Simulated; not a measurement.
# SnPt3, PBE0: a self-consistent calculation at fixed positions

Program: an electronic-structure code (development build), plane waves with its own PAW datasets. The cell is a known structure type with other elements put in, at an estimated volume. It was generated, and needn't be a real material.

## Input

Lengths are in Å, energies in eV and positions fractional. Keys for the starting density, mixing and convergence are left out.

```yaml
crystal:
  lattice:
    - [3.940828, 0.0, 0.0]
    - [0.0, 3.940828, 0.0]
    - [0.0, 0.0, 3.940828]
  atoms:
    - { symbol: Sn, position: [0.0, 0.0, 0.0] }
    - { symbol: Pt, position: [0.0, 0.5, 0.5] }
    - { symbol: Pt, position: [0.5, 0.0, 0.5] }
    - { symbol: Pt, position: [0.5, 0.5, 0.0] }
kpoints:
  mp_grid: { grid: [3, 3, 3], shift: [0, 0, 0] }
magnetization:
  spin_polarized: false
scf:
  occupations: { method: methfessel_paxton, width: 0.016 }
hamiltonian:
  pseudopotentials: { kind: paw }
  xc: pbe0
basis:
  ecutwfc: 420
```

## Result

The hybrid ran on the mesh above. Its free energy and density were then corrected to a 5×5×5 mesh, by adding the change that a PBE run showed between the two meshes.

- Free energy: -43596.5853 eV per cell, -10899.1463 eV per atom (its zero depends on the PAW datasets)
- Valence electrons: 68
- k-points at the start of the run: 4
- Spin: not polarised

Electrons near each atom are the smooth valence density's integral over a sphere (radii in Å: Sn 1.40, Pt 1.40). The spheres may overlap, only waves up to 11 Å⁻¹ are summed, and the values aren't ionic charges.

| Atom | Electrons |
|---|---|
| Sn 1 | 12.46 |
| Pt 2 | 17.24 |
| Pt 3 | 17.24 |
| Pt 4 | 17.24 |

Long-wave Fourier components of the smooth valence density, as its integral over the cell times exp(-iG·r), in electrons:

| h k l | d, Å | Re | Im |
|---|---|---|---|
| 0 0 1 | 3.941 | -3.46 | 0.00 |
| 0 1 0 | 3.941 | -3.46 | 0.00 |
| 1 0 0 | 3.941 | -3.46 | 0.00 |
| 0 1 1 | 2.787 | -2.54 | 0.00 |
| 0 1 -1 | 2.787 | -2.54 | 0.00 |
| 1 0 1 | 2.787 | -2.54 | 0.00 |
| 1 0 -1 | 2.787 | -2.54 | 0.00 |
| 1 1 0 | 2.787 | -2.54 | 0.00 |
| 1 -1 0 | 2.787 | -2.54 | 0.00 |
| 1 1 1 | 2.275 | 29.6 | 0.00 |
| 1 1 -1 | 2.275 | 29.6 | 0.00 |
| 1 -1 1 | 2.275 | 29.6 | 0.00 |
| 1 -1 -1 | 2.275 | 29.6 | 0.00 |
| 0 0 2 | 1.970 | 23.7 | 0.00 |

This state isn't known to be the ground state.
